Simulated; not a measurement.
# SnO2HPd2Gd, r2SCAN +U: a self-consistent calculation at fixed positions

Program: an electronic-structure code (development build), plane waves with its own PAW datasets. The cell is a stack of two films. It was generated, and needn't be a real material.

## Input

Lengths are in Å, energies in eV and positions fractional. Keys for the starting density, mixing and convergence are left out.

```yaml
crystal:
  lattice:
    - [5.233249, -0.014359, 0.012715]
    - [-1.191109, 3.53566, 0.042741]
    - [0.016665, 0.094712, 7.515515]
  atoms:
    - { symbol: Sn, position: [0.045212, 0.455889, 0.072476] }
    - { symbol: O, position: [0.901262, 0.900818, 0.200812] }
    - { symbol: O, position: [0.38121, 0.651095, 0.271403] }
    - { symbol: H, position: [0.564302, 0.710135, 0.253172] }
    - { symbol: Pd, position: [0.608333, 0.716856, 0.807304], spin: 1.0 }
    - { symbol: Pd, position: [0.456317, 0.148709, 0.522654], spin: 1.0 }
    - { symbol: Gd, position: [0.041689, 0.427823, 0.666351], spin: 7.0 }
kpoints:
  mp_grid: { grid: [4, 5, 3], shift: [0.0, 0.5, 0.5] }
magnetization:
  spin_polarized: true
scf:
  occupations: { method: cold, width: 0.0229 }
hamiltonian:
  pseudopotentials: { kind: paw }
  xc: r2scan
  hubbard:
    projectors: all-electron-ortho-atomic
    sites:
      - { species: Gd, l: f, u: 6.19, j: 0.64 }
      - { species: Pd, l: d, u: 1.92, j: 0.74 }
basis:
  ecutwfc: 500
```

## Result

- Free energy: -30507.4463 eV per cell, -4358.2066 eV per atom (its zero depends on the PAW datasets)
- Energy extrapolated to zero smearing: -30507.4463 eV per cell
- Valence electrons: 81
- k-points at the start of the run: 31
- Spin: collinear
- Total spin moment of the cell: about 7.4 μB

Electrons near each atom are the smooth valence density's integral over a sphere (radii in Å: Sn 1.40, O 0.95, H 0.66, Pd 1.40, Gd 1.40). The spheres may overlap, only waves up to 11 Å⁻¹ are summed, and the values aren't ionic charges. The spin moments are the program's own, from other spheres that don't overlap.

| Atom | Electrons | Spin moment, μB |
|---|---|---|
| Sn 1 | 12.08 | 0.00 |
| O 2 | 5.56 | -0.01 |
| O 3 | 5.82 | 0.00 |
| H 4 | 1.19 | 0.00 |
| Pd 5 | 17.15 | -0.05 |
| Pd 6 | 17.10 | -0.05 |
| Gd 7 | 15.58 | 7.16 |

Long-wave Fourier components of the smooth valence density, as its integral over the cell times exp(-iG·r), in electrons:

| h k l | d, Å | Re | Im |
|---|---|---|---|
| 0 0 1 | 7.514 | -6.47 | 14.3 |
| 1 0 0 | 4.955 | -2.80 | -1.54 |
| 1 0 1 | 4.160 | 7.45 | 2.11 |
| 1 0 -1 | 4.112 | 20.6 | 12.9 |
| 0 0 2 | 3.757 | -7.26 | -14.6 |
| 0 1 0 | 3.531 | -13.2 | 2.22 |
| 1 -1 0 | 3.448 | -6.12 | 13.7 |
| 0 1 1 | 3.228 | -8.87 | 7.44 |
| 0 1 -1 | 3.165 | -9.34 | 21.5 |
| 1 -1 -1 | 3.153 | 11.2 | 13.8 |
| 1 -1 1 | 3.115 | 1.88 | 13.6 |
| 1 0 2 | 3.012 | -10.9 | -28.5 |
| 1 0 -2 | 2.976 | 4.13 | 12.2 |
| 0 1 2 | 2.607 | -6.56 | -13.7 |

This state isn't known to be the ground state.
